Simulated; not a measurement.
# Pd2Sb2Mn2S, revPBE: a self-consistent calculation at fixed positions

Program: an electronic-structure code (development build), plane waves with its own PAW datasets. The cell is a crystal's, with a point defect. It was generated, and needn't be a real material.

## Input

Lengths are in Å, energies in eV and positions fractional. Keys for the starting density, mixing and convergence are left out.

```yaml
crystal:
  lattice:
    - [-3.346891, 6.734522, 3.258258]
    - [3.162312, -0.070639, 3.214956]
    - [3.103932, 3.251911, -0.012259]
  atoms:
    - { symbol: Pd, position: [0.251046, 0.754679, 0.491969] }
    - { symbol: Pd, position: [0.746807, 0.201103, 0.508062] }
    - { symbol: Sb, position: [0.962521, 0.006823, 0.01388] }
    - { symbol: Sb, position: [0.478126, 0.477698, 0.992558] }
    - { symbol: Mn, position: [0.115897, 0.378328, 0.234299] }
    - { symbol: Mn, position: [0.614906, 0.86223, 0.220796] }
    - { symbol: S, position: [0.368425, 0.155862, 0.646942] }
kpoints:
  mp_grid: { grid: [3, 5, 5], shift: [0.0, 0.0, 0.0] }
magnetization:
  spin_polarized: false
scf:
  occupations: { method: fermi_dirac }
  lower_state_search: "off"
hamiltonian:
  pseudopotentials: { kind: paw }
  xc: revpbe
basis:
  ecutwfc: 420
```

## Result

- Free energy: -35642.8740 eV per cell, -5091.8391 eV per atom (its zero depends on the PAW datasets)
- Energy extrapolated to zero smearing: -35642.6551 eV per cell
- Valence electrons: 102
- k-points at the start of the run: 38
- Spin: not polarised

Electrons near each atom are the smooth valence density's integral over a sphere (radii in Å: Pd 1.40, Sb 1.40, Mn 1.40, S 1.32). The spheres may overlap, only waves up to 11 Å⁻¹ are summed, and the values aren't ionic charges.

| Atom | Electrons |
|---|---|
| Pd 1 | 17.20 |
| Pd 2 | 17.11 |
| Sb 3 | 13.01 |
| Sb 4 | 13.14 |
| Mn 5 | 14.21 |
| Mn 6 | 14.32 |
| S 7 | 5.31 |

Long-wave Fourier components of the smooth valence density, as its integral over the cell times exp(-iG·r), in electrons:

| h k l | d, Å | Re | Im |
|---|---|---|---|
| 1 0 0 | 7.641 | -4.24 | -2.58 |
| 1 0 1 | 3.932 | 1.74 | -0.13 |
| 0 1 0 | 3.904 | 5.85 | -3.46 |
| 2 0 0 | 3.821 | -5.24 | -12.6 |
| 0 1 1 | 3.796 | -0.66 | 1.35 |
| 1 -1 0 | 3.786 | -5.97 | 26.4 |
| 0 0 1 | 3.698 | -4.96 | -20.6 |
| 1 1 1 | 3.678 | -9.94 | 19.9 |
| 2 0 1 | 3.325 | 19.5 | -0.81 |
| 1 1 0 | 3.232 | 17.7 | 6.40 |
| 1 -1 -1 | 3.177 | 18.0 | 3.18 |
| 2 -1 0 | 3.041 | -7.36 | 5.46 |
| 2 1 1 | 2.979 | 3.05 | -0.81 |
| 1 0 -1 | 2.938 | 0.05 | 5.03 |

This state isn't known to be the ground state.
